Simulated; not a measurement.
# NaCd11S12, PBE: a self-consistent calculation at fixed positions

Program: an electronic-structure code (development build), plane waves with its own PAW datasets. The cell is a crystal's, with a point defect. It was generated, and needn't be a real material.

## Input

Lengths are in Å, energies in eV and positions fractional. Keys for the starting density, mixing and convergence are left out.

```yaml
crystal:
  lattice:
    - [0.0, 5.87743177, 5.87743177]
    - [5.87743177, 0.0, 5.87743177]
    - [8.81614766, 8.81614766, 0.0]
  atoms:
    - { symbol: Na, position: [0.0, 0.0, 0.0] }
    - { symbol: Cd, position: [0.0, 0.0, 0.333333333] }
    - { symbol: Cd, position: [0.0, 0.0, 0.666666667] }
    - { symbol: Cd, position: [0.0, 0.5, 0.0] }
    - { symbol: Cd, position: [0.0, 0.5, 0.333333333] }
    - { symbol: Cd, position: [0.0, 0.5, 0.666666667] }
    - { symbol: Cd, position: [0.5, 0.0, 0.0] }
    - { symbol: Cd, position: [0.5, 0.0, 0.333333333] }
    - { symbol: Cd, position: [0.5, 0.0, 0.666666667] }
    - { symbol: Cd, position: [0.5, 0.5, 0.0] }
    - { symbol: Cd, position: [0.5, 0.5, 0.333333333] }
    - { symbol: Cd, position: [0.5, 0.5, 0.666666667] }
    - { symbol: S, position: [0.130049488, 0.130049488, 0.086699659], spin: 0.25 }
    - { symbol: S, position: [0.125, 0.125, 0.416666667] }
    - { symbol: S, position: [0.130049488, 0.130049488, 0.739901023], spin: 0.25 }
    - { symbol: S, position: [0.130049488, 0.609851535, 0.086699659], spin: 0.25 }
    - { symbol: S, position: [0.125, 0.625, 0.416666667] }
    - { symbol: S, position: [0.125, 0.625, 0.75] }
    - { symbol: S, position: [0.609851535, 0.130049488, 0.086699659], spin: 0.25 }
    - { symbol: S, position: [0.625, 0.125, 0.416666667] }
    - { symbol: S, position: [0.625, 0.125, 0.75] }
    - { symbol: S, position: [0.625, 0.625, 0.083333333] }
    - { symbol: S, position: [0.625, 0.625, 0.416666667] }
    - { symbol: S, position: [0.625, 0.625, 0.75] }
kpoints:
  mp_grid: { grid: [3, 3, 2], shift: [0.0, 0.0, 0.5] }
magnetization:
  spin_polarized: true
scf:
  occupations: { method: fermi_dirac }
hamiltonian:
  pseudopotentials: { kind: paw }
  xc: pbe
basis:
  ecutwfc: 420
```

## Result

- Free energy: -103125.1676 eV per cell, -4296.8820 eV per atom (its zero depends on the PAW datasets)
- Energy extrapolated to zero smearing: -103125.0556 eV per cell
- Valence electrons: 301
- k-points at the start of the run: 6
- Spin: collinear, with every site's spin moment under 0.01 μB

Electrons near each atom are the smooth valence density's integral over a sphere (radii in Å: Na 1.40, Cd 1.40, S 1.32). The spheres may overlap, only waves up to 11 Å⁻¹ are summed, and the values aren't ionic charges.

| Atom | Electrons |
|---|---|
| Na 1 | 8.40 |
| Cd 2 | 18.76 |
| Cd 3 | 18.76 |
| Cd 4 | 18.77 |
| Cd 5 | 18.76 |
| Cd 6 | 18.76 |
| Cd 7 | 18.77 |
| Cd 8 | 18.76 |
| Cd 9 | 18.76 |
| Cd 10 | 18.77 |
| Cd 11 | 18.74 |
| Cd 12 | 18.75 |
| S 13 | 5.34 |
| S 14 | 5.35 |
| S 15 | 5.35 |
| S 16 | 5.34 |
| S 17 | 5.35 |
| S 18 | 5.35 |
| S 19 | 5.34 |
| S 20 | 5.35 |
| S 21 | 5.35 |
| S 22 | 5.35 |
| S 23 | 5.35 |
| S 24 | 5.35 |

Long-wave Fourier components of the smooth valence density, as its integral over the cell times exp(-iG·r), in electrons:

| h k l | d, Å | Re | Im |
|---|---|---|---|
| 0 0 1 | 10.180 | -11.0 | -0.33 |
| 1 1 1 | 7.198 | -10.8 | 0.50 |
| 0 1 1 | 6.787 | -10.9 | -0.13 |
| 1 0 1 | 6.787 | -10.9 | -0.13 |
| 0 1 0 | 6.787 | -10.6 | -0.80 |
| 1 0 0 | 6.787 | -10.6 | -0.80 |
| 1 1 2 | 5.877 | -10.2 | 0.72 |
| 1 1 0 | 5.877 | -10.9 | -0.01 |
| 0 0 2 | 5.090 | -9.65 | -1.00 |
| 1 0 2 | 4.938 | -10.3 | -0.07 |
| 0 1 2 | 4.938 | -10.3 | -0.07 |
| 0 1 -1 | 4.938 | -9.50 | -0.33 |
| 1 0 -1 | 4.938 | -9.50 | -0.33 |
| 1 1 3 | 4.156 | -8.33 | 0.00 |

This state isn't known to be the ground state.
